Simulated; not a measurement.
# InO2H5C, PBE: a self-consistent calculation at fixed positions

Program: an electronic-structure code (development build), plane waves with its own PAW datasets. The system is an isolated atom, molecule or cluster in a periodic box.

## Input

Lengths are in Å, energies in eV and positions fractional. Keys for the starting density, mixing and convergence are left out.

```yaml
crystal:
  lattice:
    - [13.572657, 0.0, 0.0]
    - [0.0, 13.572657, 0.0]
    - [0.0, 0.0, 13.572657]
  atoms:
    - { symbol: In, position: [0.5, 0.5, 0.5] }
    - { symbol: O, position: [0.631040836, 0.5, 0.553833779] }
    - { symbol: H, position: [0.634344865, 0.5, 0.625285381] }
    - { symbol: O, position: [0.434479582, 0.613484693, 0.553833779] }
    - { symbol: H, position: [0.432827567, 0.616346066, 0.625285381] }
    - { symbol: C, position: [0.432752643, 0.38352416, 0.55525269] }
    - { symbol: H, position: [0.434899579, 0.387242763, 0.635446337] }
    - { symbol: H, position: [0.356436528, 0.382647044, 0.530261899] }
    - { symbol: H, position: [0.470151095, 0.316993908, 0.530261899] }
kpoints:
  mp_grid: { grid: [1, 1, 1], shift: [0.0, 0.0, 0.0] }
magnetization:
  spin_polarized: false
scf:
  occupations: { method: fermi_dirac }
  lower_state_search: "off"
hamiltonian:
  pseudopotentials: { kind: paw }
  xc: pbe
basis:
  ecutwfc: 420
```

## Result

- Free energy: -7060.3989 eV per cell, -784.4888 eV per atom (its zero depends on the PAW datasets)
- Energy extrapolated to zero smearing: -7060.3988 eV per cell
- Valence electrons: 34
- k-points at the start of the run: 1
- Spin: not polarised

Electrons near each atom are the smooth valence density's integral over a sphere (radii in Å: In 1.40, O 0.95, H 0.66, C 1.06). The spheres may overlap, only waves up to 11 Å⁻¹ are summed, and the values aren't ionic charges.

| Atom | Electrons |
|---|---|
| In 1 | 12.09 |
| O 2 | 5.86 |
| H 3 | 1.04 |
| O 4 | 5.86 |
| H 5 | 1.04 |
| C 6 | 4.49 |
| H 7 | 0.86 |
| H 8 | 0.87 |
| H 9 | 0.87 |

Long-wave Fourier components of the smooth valence density, as its integral over the cell times exp(-iG·r), in electrons:

| h k l | d, Å | Re | Im |
|---|---|---|---|
| 0 0 1 | 13.573 | -31.5 | 7.84 |
| 0 1 0 | 13.573 | -29.3 | -0.11 |
| 1 0 0 | 13.573 | -29.4 | -0.56 |
| 0 1 1 | 9.597 | 27.2 | -6.30 |
| 0 1 -1 | 9.597 | 27.4 | 6.43 |
| 1 0 1 | 9.597 | 27.4 | -5.87 |
| 1 0 -1 | 9.597 | 27.2 | 6.85 |
| 1 1 0 | 9.597 | 25.2 | -1.00 |
| 1 -1 0 | 9.597 | 25.4 | -0.91 |
| 1 1 1 | 7.836 | -23.0 | 6.04 |
| 1 1 -1 | 7.836 | -24.1 | -4.13 |
| 1 -1 1 | 7.836 | -23.4 | 5.85 |
| 1 -1 -1 | 7.836 | -24.0 | -4.23 |
| 0 0 2 | 6.786 | 25.1 | -13.1 |

This state isn't known to be the ground state.
